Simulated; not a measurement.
# CsHgCl3, r2SCAN: a self-consistent calculation at fixed positions

Program: an electronic-structure code (development build), plane waves with its own PAW datasets. The cell is a known structure type with other elements put in, at an estimated volume, with no exact symmetry. It was generated, and needn't be a real material.

## Input

Lengths are in Å, energies in eV and positions fractional. Keys for the starting density, mixing and convergence are left out.

```yaml
crystal:
  lattice:
    - [5.38898126, 0.06792406, 0.01307996]
    - [0.06792406, 5.42913268, 0.00582979]
    - [0.01307996, 0.00582979, 5.32354538]
  atoms:
    - { symbol: Cs, position: [0.01554, 0.96656, 0.945271] }
    - { symbol: Hg, position: [0.508615, 0.518319, 0.521823] }
    - { symbol: Cl, position: [0.009624, 0.492238, 0.5051] }
    - { symbol: Cl, position: [0.508521, 0.983678, 0.476183] }
    - { symbol: Cl, position: [0.511873, 0.527832, 0.983931] }
kpoints:
  mp_grid: { grid: [4, 4, 4], shift: [0.0, 0.5, 0.0] }
magnetization:
  spin_polarized: false
scf:
  occupations: { method: fermi_dirac }
  lower_state_search: "off"
hamiltonian:
  pseudopotentials: { kind: paw }
  xc: r2scan
basis:
  ecutwfc: 500
```

## Result

- Free energy: -22771.2320 eV per cell, -4554.2464 eV per atom (its zero depends on the PAW datasets)
- Energy extrapolated to zero smearing: -22771.2297 eV per cell
- Valence electrons: 50
- k-points at the start of the run: 32
- Spin: not polarised

Electrons near each atom are the smooth valence density's integral over a sphere (radii in Å: Cs 1.40, Hg 1.40, Cl 1.28). The spheres may overlap, only waves up to 11 Å⁻¹ are summed, and the values aren't ionic charges.

| Atom | Electrons |
|---|---|
| Cs 1 | 6.67 |
| Hg 2 | 18.41 |
| Cl 3 | 6.20 |
| Cl 4 | 6.21 |
| Cl 5 | 6.23 |

Long-wave Fourier components of the smooth valence density, as its integral over the cell times exp(-iG·r), in electrons:

| h k l | d, Å | Re | Im |
|---|---|---|---|
| 0 1 0 | 5.428 | -16.4 | 4.54 |
| 1 0 0 | 5.388 | -16.4 | 0.70 |
| 0 0 1 | 5.324 | -16.6 | 4.26 |
| 1 1 0 | 3.873 | 14.1 | -3.32 |
| 0 1 1 | 3.805 | 13.3 | -2.10 |
| 0 1 -1 | 3.797 | 14.4 | 1.59 |
| 1 0 1 | 3.796 | 13.9 | -0.97 |
| 1 0 -1 | 3.778 | 13.8 | -0.62 |
| 1 -1 0 | 3.777 | 14.1 | 1.26 |
| 1 1 1 | 3.139 | 1.74 | 5.38 |
| 1 1 -1 | 3.124 | 1.20 | -1.91 |
| 1 -1 1 | 3.083 | 1.29 | 1.28 |
| 1 -1 -1 | 3.077 | 0.77 | -5.81 |
| 0 2 0 | 2.714 | 22.0 | -1.76 |

This state isn't known to be the ground state.
